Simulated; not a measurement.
# Te4Li8, a composed functional: a self-consistent calculation at fixed positions

Program: an electronic-structure code (development build), plane waves with its own PAW datasets. The cell is strained, with displaced atoms. It was generated, and needn't be a real material.

## Input

Lengths are in Å, energies in eV and positions fractional. Keys for the starting density, mixing and convergence are left out.

```yaml
crystal:
  lattice:
    - [-2.988619, 3.453871, 6.667641]
    - [3.297706, -3.014593, 6.602545]
    - [3.243314, 3.334383, 0.187092]
  atoms:
    - { symbol: Te, position: [0.998205, 0.000314, 0.99404] }
    - { symbol: Te, position: [0.001092, 0.494789, 0.505421] }
    - { symbol: Te, position: [0.501998, 0.99909, 0.494723] }
    - { symbol: Te, position: [0.505163, 0.498444, 0.994495] }
    - { symbol: Li, position: [0.124245, 0.121526, 0.492637] }
    - { symbol: Li, position: [0.125123, 0.627458, 0.997544] }
    - { symbol: Li, position: [0.624138, 0.113086, 0.006291] }
    - { symbol: Li, position: [0.630756, 0.622188, 0.500191] }
    - { symbol: Li, position: [0.38107, 0.373301, 0.498665] }
    - { symbol: Li, position: [0.367055, 0.877534, 0.987118] }
    - { symbol: Li, position: [0.874473, 0.375995, 0.993702] }
    - { symbol: Li, position: [0.871942, 0.879844, 0.505087] }
kpoints:
  mp_grid: { grid: [3, 3, 4], shift: [0.5, 0.0, 0.0] }
magnetization:
  spin_polarized: false
scf:
  occupations: { method: fermi_dirac, width: 0.0849 }
  lower_state_search: "off"
hamiltonian:
  pseudopotentials: { kind: paw }
  xc:
    exchange: { pbe: { weight: 1.0, kappa: 1.249, mu: 0.2333 } }
    correlation: pbesol
basis:
  ecutwfc: 420
```

## Result

- Free energy: -29697.1205 eV per cell, -2474.7600 eV per atom (its zero depends on the PAW datasets)
- Energy extrapolated to zero smearing: -29697.1205 eV per cell
- Valence electrons: 88
- k-points at the start of the run: 19
- Spin: not polarised

Electrons near each atom are the smooth valence density's integral over a sphere (radii in Å: Te 1.40, Li 1.40). The spheres may overlap, only waves up to 11 Å⁻¹ are summed, and the values aren't ionic charges.

| Atom | Electrons |
|---|---|
| Te 1 | 14.27 |
| Te 2 | 14.26 |
| Te 3 | 14.27 |
| Te 4 | 14.26 |
| Li 5 | 2.62 |
| Li 6 | 2.59 |
| Li 7 | 2.64 |
| Li 8 | 2.63 |
| Li 9 | 2.60 |
| Li 10 | 2.62 |
| Li 11 | 2.65 |
| Li 12 | 2.61 |

Long-wave Fourier components of the smooth valence density, as the integral over the cell of the density times exp(-iG·r), in electrons:

| h k l | d, Å | Re | Im |
|---|---|---|---|
| 1 0 0 | 7.495 | 0.05 | 0.81 |
| 0 1 0 | 7.409 | 0.25 | -0.48 |
| 1 1 0 | 6.619 | 0.03 | -0.47 |
| 0 0 1 | 4.639 | -0.01 | 1.10 |
| 1 -1 0 | 4.508 | 0.00 | 0.16 |
| 1 0 1 | 4.070 | 0.11 | 1.07 |
| 2 1 0 | 3.983 | 0.07 | -0.09 |
| 0 1 1 | 3.971 | -0.17 | -0.43 |
| 1 1 1 | 3.949 | 46.6 | 0.90 |
| 1 2 0 | 3.944 | -0.16 | 1.21 |
| 0 1 -1 | 3.893 | 0.30 | 1.13 |
| 1 0 -1 | 3.830 | 0.09 | -0.61 |
| 2 0 0 | 3.748 | 44.7 | -0.93 |
| 0 2 0 | 3.704 | 45.1 | 1.05 |

This state isn't known to be the ground state.
